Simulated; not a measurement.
# Na6S8Tl2, a composed functional: a self-consistent calculation at fixed positions

Program: an electronic-structure code (development build), plane waves with its own PAW datasets. The cell is a known structure type with other elements put in, then strained and with its atoms displaced. It was generated, and needn't be a real material.

## Input

Lengths are in Å, energies in eV and positions fractional. Keys for the starting density, mixing and convergence are left out.

```yaml
crystal:
  lattice:
    - [7.224259, -0.001705, 0.003192]
    - [-0.001705, 7.221534, 0.000668]
    - [0.003247, 0.00068, 7.34047]
  atoms:
    - { symbol: Na, position: [0.998488, 0.49019, 0.049211] }
    - { symbol: Na, position: [0.513004, 0.973854, 0.932482] }
    - { symbol: Na, position: [0.49268, 0.000124, 0.444179] }
    - { symbol: Na, position: [0.989291, 0.517492, 0.558811] }
    - { symbol: Na, position: [0.00787, 0.006731, 0.526813] }
    - { symbol: Na, position: [0.497045, 0.499948, 0.986794] }
    - { symbol: S, position: [0.203205, 0.14894, 0.187548] }
    - { symbol: S, position: [0.174412, 0.791246, 0.831958] }
    - { symbol: S, position: [0.789936, 0.842742, 0.194701] }
    - { symbol: S, position: [0.829921, 0.196964, 0.821027] }
    - { symbol: S, position: [0.69581, 0.343167, 0.302006] }
    - { symbol: S, position: [0.677865, 0.702728, 0.671576] }
    - { symbol: S, position: [0.296485, 0.690736, 0.326972] }
    - { symbol: S, position: [0.3406, 0.271956, 0.661845] }
    - { symbol: Tl, position: [0.990526, 0.984191, 0.00337] }
    - { symbol: Tl, position: [0.5051, 0.497634, 0.48821] }
kpoints:
  mp_grid: { grid: [3, 3, 3], shift: [0.5, 0.5, 0.5] }
magnetization:
  spin_polarized: false
scf:
  occupations: { method: gaussian, width: 0.0409 }
  lower_state_search: "off"
hamiltonian:
  pseudopotentials: { kind: paw }
  xc: { exchange: slater, correlation: pbe }
basis:
  ecutwfc: 420
```

## Result

- Free energy: -37658.0506 eV per cell, -2353.6282 eV per atom (its zero depends on the PAW datasets)
- Energy extrapolated to zero smearing: -37658.0378 eV per cell
- Valence electrons: 128
- k-points at the start of the run: 14
- Spin: not polarised

Electrons near each atom are the smooth valence density's integral over a sphere (radii in Å: Na 1.40, S 1.32, Tl 1.40). The spheres may overlap, only waves up to 11 Å⁻¹ are summed, and the values aren't ionic charges.

| Atom | Electrons |
|---|---|
| Na 1 | 8.21 |
| Na 2 | 8.25 |
| Na 3 | 8.29 |
| Na 4 | 8.23 |
| Na 5 | 8.21 |
| Na 6 | 8.18 |
| S 7 | 5.12 |
| S 8 | 5.22 |
| S 9 | 5.22 |
| S 10 | 5.18 |
| S 11 | 5.24 |
| S 12 | 5.19 |
| S 13 | 5.13 |
| S 14 | 5.14 |
| Tl 15 | 11.82 |
| Tl 16 | 11.77 |

Long-wave Fourier components of the smooth valence density, as its integral over the cell times exp(-iG·r), in electrons:

| h k l | d, Å | Re | Im |
|---|---|---|---|
| 0 0 1 | 7.340 | -0.70 | 1.05 |
| 1 0 0 | 7.224 | -0.67 | 1.64 |
| 0 1 0 | 7.221 | 1.94 | 2.98 |
| 1 0 1 | 5.151 | 10.8 | 2.71 |
| 0 1 1 | 5.148 | 9.30 | 2.04 |
| 0 1 -1 | 5.147 | 10.4 | 0.22 |
| 1 0 -1 | 5.147 | 11.9 | -0.06 |
| 1 -1 0 | 5.109 | 9.31 | -1.97 |
| 1 1 0 | 5.106 | 9.71 | -1.35 |
| 1 -1 1 | 4.194 | -1.83 | 3.99 |
| 1 1 1 | 4.193 | 1.04 | 0.77 |
| 1 -1 -1 | 4.192 | -0.55 | 4.38 |
| 1 1 -1 | 4.190 | 2.53 | 1.95 |
| 0 0 2 | 3.670 | 34.1 | 0.68 |

This state isn't known to be the ground state.
